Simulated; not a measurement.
# O6Ba2MoCo, LDA: a self-consistent calculation at fixed positions

Program: an electronic-structure code (development build), plane waves with its own PAW datasets. The cell is strained, with displaced atoms. It was generated, and needn't be a real material.

## Input

Lengths are in Å, energies in eV and positions fractional. Keys for the starting density, mixing and convergence are left out.

```yaml
crystal:
  lattice:
    - [-0.025334, 4.120919, 4.076505]
    - [4.06544, 0.039094, 4.012076]
    - [4.037386, 4.028436, 0.067148]
  atoms:
    - { symbol: O, position: [0.736747, 0.269701, 0.265752] }
    - { symbol: O, position: [0.289263, 0.720166, 0.243403] }
    - { symbol: O, position: [0.263465, 0.72242, 0.755404] }
    - { symbol: O, position: [0.741705, 0.299867, 0.704346] }
    - { symbol: O, position: [0.237035, 0.248428, 0.759029] }
    - { symbol: O, position: [0.735725, 0.775216, 0.24559] }
    - { symbol: Ba, position: [0.260628, 0.248018, 0.257082] }
    - { symbol: Ba, position: [0.74761, 0.7296, 0.764298] }
    - { symbol: Mo, position: [0.508171, 0.502808, 0.501004] }
    - { symbol: Co, position: [0.994735, 0.998508, 0.998101] }
kpoints:
  mp_grid: { grid: [4, 4, 4], shift: [0.5, 0.5, 0.0] }
magnetization:
  spin_polarized: false
scf:
  occupations: { method: fermi_dirac }
hamiltonian:
  pseudopotentials: { kind: paw }
  xc: lda
basis:
  ecutwfc: 420
```

## Result

- Free energy: -24803.1029 eV per cell, -2480.3103 eV per atom (its zero depends on the PAW datasets)
- Energy extrapolated to zero smearing: -24803.0229 eV per cell
- Valence electrons: 87
- k-points at the start of the run: 32
- Spin: not polarised

Electrons near each atom are the smooth valence density's integral over a sphere (radii in Å: O 0.95, Ba 1.40, Mo 1.40, Co 1.39). The spheres may overlap, only waves up to 11 Å⁻¹ are summed, and the values aren't ionic charges.

| Atom | Electrons |
|---|---|
| O 1 | 5.67 |
| O 2 | 5.65 |
| O 3 | 5.66 |
| O 4 | 5.75 |
| O 5 | 5.61 |
| O 6 | 5.66 |
| Ba 7 | 7.40 |
| Ba 8 | 7.41 |
| Mo 9 | 13.79 |
| Co 10 | 16.71 |

Long-wave Fourier components of the smooth valence density, as its integral over the cell times exp(-iG·r), in electrons:

| h k l | d, Å | Re | Im |
|---|---|---|---|
| 1 0 0 | 4.739 | 1.20 | 1.12 |
| 1 1 1 | 4.700 | 4.35 | 1.53 |
| 0 1 0 | 4.638 | 0.24 | 0.36 |
| 0 0 1 | 4.596 | 3.40 | 0.00 |
| 0 1 1 | 4.064 | 23.3 | 0.58 |
| 1 0 1 | 4.053 | 23.7 | 0.46 |
| 1 1 0 | 4.009 | 23.1 | -2.04 |
| 2 1 1 | 2.898 | 17.2 | -0.46 |
| 1 -1 0 | 2.889 | 17.9 | 1.32 |
| 1 2 1 | 2.855 | 16.8 | 0.73 |
| 1 0 -1 | 2.853 | 16.6 | -3.49 |
| 1 1 2 | 2.851 | 17.1 | -0.98 |
| 0 1 -1 | 2.805 | 17.2 | 3.79 |
| 2 0 1 | 2.473 | 7.23 | 1.45 |

This state isn't known to be the ground state.
